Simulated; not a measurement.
# CdTe, a composed functional: a self-consistent calculation at fixed positions

Program: an electronic-structure code (development build), plane waves with its own PAW datasets. The cell is a known structure type with other elements put in, at an estimated volume. It was generated, and needn't be a real material.

## Input

Lengths are in Å, energies in eV and positions fractional. Keys for the starting density, mixing and convergence are left out.

```yaml
crystal:
  lattice:
    - [0.0, 3.081199, 3.081199]
    - [3.081199, 0.0, 3.081199]
    - [3.081199, 3.081199, 0.0]
  atoms:
    - { symbol: Cd, position: [0.0, 0.0, 0.0] }
    - { symbol: Te, position: [0.5, 0.5, 0.5] }
kpoints:
  mp_grid: { grid: [5, 5, 5], shift: [0.0, 0.0, 0.0] }
magnetization:
  spin_polarized: false
scf:
  occupations: { method: methfessel_paxton, width: 0.0693 }
  lower_state_search: "off"
hamiltonian:
  pseudopotentials: { kind: paw }
  xc:
    exchange: { pbe: { weight: 1.0, kappa: 0.91, mu: 0.1255 } }
    correlation: pbe
basis:
  ecutwfc: 420
```

## Result

- Free energy: -15072.0236 eV per cell, -7536.0118 eV per atom (its zero depends on the PAW datasets)
- Energy extrapolated to zero smearing: -15072.0232 eV per cell
- Valence electrons: 36
- k-points at the start of the run: 10
- Spin: not polarised

Electrons near each atom are the smooth valence density's integral over a sphere (radii in Å: Cd 1.40, Te 1.40). The spheres may overlap, only waves up to 11 Å⁻¹ are summed, and the values aren't ionic charges.

| Atom | Electrons |
|---|---|
| Cd 1 | 18.57 |
| Te 2 | 14.06 |

Long-wave Fourier components of the smooth valence density, as its integral over the cell times exp(-iG·r), in electrons:

| h k l | d, Å | Re | Im |
|---|---|---|---|
| 1 1 1 | 3.558 | 4.09 | 0.00 |
| 0 0 1 | 3.558 | 4.09 | 0.00 |
| 0 1 0 | 3.558 | 4.09 | 0.00 |
| 1 0 0 | 3.558 | 4.09 | 0.00 |
| 0 1 1 | 3.081 | 23.2 | 0.00 |
| 1 0 1 | 3.081 | 23.2 | 0.00 |
| 1 1 0 | 3.081 | 23.2 | 0.00 |
| 1 1 2 | 2.179 | 16.9 | 0.00 |
| 1 -1 0 | 2.179 | 16.9 | 0.00 |
| 0 1 -1 | 2.179 | 16.9 | 0.00 |
| 1 0 -1 | 2.179 | 16.9 | 0.00 |
| 1 2 1 | 2.179 | 16.9 | 0.00 |
| 2 1 1 | 2.179 | 16.9 | 0.00 |
| 0 2 1 | 1.858 | 3.04 | 0.00 |

This state isn't known to be the ground state.
